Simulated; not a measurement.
# Fe2O4H2, r2SCANh: a self-consistent calculation at fixed positions

Program: an electronic-structure code (development build), plane waves with its own PAW datasets. The cell is strained, with displaced atoms. It was generated, and needn't be a real material.

## Input

Lengths are in Å, energies in eV and positions fractional. Keys for the starting density, mixing and convergence are left out.

```yaml
crystal:
  lattice:
    - [-3.892427, 0.010243, 0.006021]
    - [-0.00476, -0.050614, 3.216336]
    - [-0.018791, 6.388555, 1.505616]
  atoms:
    - { symbol: Fe, position: [0.750759, 0.189609, 0.621934] }
    - { symbol: Fe, position: [0.231707, 0.811576, 0.387327] }
    - { symbol: O, position: [0.736143, 0.807097, 0.379444] }
    - { symbol: O, position: [0.238667, 0.192706, 0.614779] }
    - { symbol: O, position: [0.744227, 0.575509, 0.846608] }
    - { symbol: O, position: [0.249451, 0.401272, 0.148191] }
    - { symbol: H, position: [0.993649, 0.973697, 0.002166] }
    - { symbol: H, position: [0.485289, 0.994857, 0.997544] }
kpoints:
  mp_grid: { grid: [3, 4, 2], shift: [0, 0, 0] }
magnetization:
  spin_polarized: false
scf:
  occupations: { method: gaussian, width: 0.1078 }
hamiltonian:
  pseudopotentials: { kind: paw }
  xc: r2scanh
basis:
  ecutwfc: 500
```

## Result

The hybrid ran on the mesh above. Its free energy and density were then corrected to a 5×6×3 mesh, by adding the change that an r2SCAN run showed between the two meshes.

- Free energy: -11260.9423 eV per cell, -1407.6178 eV per atom (its zero depends on the PAW datasets)
- Valence electrons: 58
- k-points at the start of the run: 14
- Spin: not polarised

Electrons near each atom are the smooth valence density's integral over a sphere (radii in Å: Fe 1.40, O 0.95, H 0.66). The spheres may overlap, only waves up to 11 Å⁻¹ are summed, and the values aren't ionic charges.

| Atom | Electrons |
|---|---|
| Fe 1 | 15.70 |
| Fe 2 | 15.67 |
| O 3 | 5.61 |
| O 4 | 5.64 |
| O 5 | 5.41 |
| O 6 | 5.38 |
| H 7 | 0.30 |
| H 8 | 0.30 |

Long-wave Fourier components of the smooth valence density, as the integral over the cell of the density times exp(-iG·r), in electrons:

| h k l | d, Å | Re | Im |
|---|---|---|---|
| 0 0 1 | 6.411 | -21.6 | 0.59 |
| 1 0 0 | 3.892 | 1.28 | 0.06 |
| 1 0 1 | 3.335 | -18.3 | -0.13 |
| 1 0 -1 | 3.320 | 16.0 | 0.87 |
| 0 0 2 | 3.206 | 1.10 | -0.20 |
| 0 1 0 | 3.142 | 4.85 | -0.55 |
| 0 1 1 | 3.095 | 3.71 | -0.84 |
| 0 1 -1 | 2.609 | -25.6 | -0.32 |
| 0 1 2 | 2.531 | -26.0 | 0.74 |
| 1 0 2 | 2.481 | 5.40 | -1.39 |
| 1 0 -2 | 2.468 | -4.92 | -2.03 |
| 1 1 0 | 2.447 | 7.99 | 0.04 |
| 1 -1 0 | 2.443 | -6.92 | -0.80 |
| 1 1 1 | 2.428 | -8.22 | 0.61 |

This state isn't known to be the ground state. Spin polarisation was switched off, and a magnetic state may lie much lower.
